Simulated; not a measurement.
# P3Ag2As2, a composed functional: a self-consistent calculation at fixed positions

Program: an electronic-structure code (development build), plane waves with its own PAW datasets. The cell is a crystal's, with a point defect. It was generated, and needn't be a real material.

## Input

Lengths are in Å, energies in eV and positions fractional. Keys for the starting density, mixing and convergence are left out.

```yaml
crystal:
  lattice:
    - [4.320414, 3.586742, 0.010654]
    - [4.391699, -3.671878, -0.0448]
    - [0.021715, -0.042118, -5.56907]
  atoms:
    - { symbol: P, position: [0.685404, 0.96685, 0.720634] }
    - { symbol: P, position: [0.967178, 0.680088, 0.276698] }
    - { symbol: P, position: [0.044616, 0.322244, 0.782719] }
    - { symbol: Ag, position: [0.507603, 0.502417, 0.004656] }
    - { symbol: Ag, position: [0.493497, 0.492538, 0.494822] }
    - { symbol: As, position: [0.212595, 0.789613, 0.743433] }
    - { symbol: As, position: [0.789711, 0.200915, 0.249591] }
kpoints:
  mp_grid: { grid: [3, 3, 3], shift: [0.0, 0.0, 0.5] }
magnetization:
  spin_polarized: false
scf:
  occupations: { method: fermi_dirac }
  lower_state_search: "off"
hamiltonian:
  pseudopotentials: { kind: paw }
  xc: { exchange: rpbe, correlation: pbe }
basis:
  ecutwfc: 420
```

## Result

- Free energy: -27191.7605 eV per cell, -3884.5372 eV per atom (its zero depends on the PAW datasets)
- Energy extrapolated to zero smearing: -27191.6868 eV per cell
- Valence electrons: 83
- k-points at the start of the run: 14
- Spin: not polarised

Electrons near each atom are the smooth valence density's integral over a sphere (radii in Å: P 1.39, Ag 1.40, As 1.40). The spheres may overlap, only waves up to 11 Å⁻¹ are summed, and the values aren't ionic charges.

| Atom | Electrons |
|---|---|
| P 1 | 3.85 |
| P 2 | 3.82 |
| P 3 | 3.84 |
| Ag 4 | 18.06 |
| Ag 5 | 18.05 |
| As 6 | 13.76 |
| As 7 | 13.74 |

Long-wave Fourier components of the smooth valence density, as its integral over the cell times exp(-iG·r), in electrons:

| h k l | d, Å | Re | Im |
|---|---|---|---|
| 0 1 0 | 5.630 | -25.7 | 0.44 |
| 0 0 1 | 5.569 | -1.04 | 2.51 |
| 1 0 0 | 5.523 | -21.3 | 3.14 |
| 1 1 0 | 4.355 | 49.3 | 3.50 |
| 0 1 1 | 3.992 | -18.8 | 2.25 |
| 1 0 -1 | 3.934 | -21.1 | 1.45 |
| 0 1 -1 | 3.926 | 17.4 | -3.34 |
| 1 0 1 | 3.908 | 21.4 | 0.78 |
| 1 -1 0 | 3.628 | 7.70 | 2.49 |
| 1 1 1 | 3.443 | 2.08 | -5.22 |
| 1 1 -1 | 3.418 | -2.53 | -0.76 |
| 1 -1 -1 | 3.061 | -4.62 | 1.57 |
| 1 -1 1 | 3.019 | 5.54 | -1.22 |
| 0 2 0 | 2.815 | 7.34 | 0.39 |

This state isn't known to be the ground state.
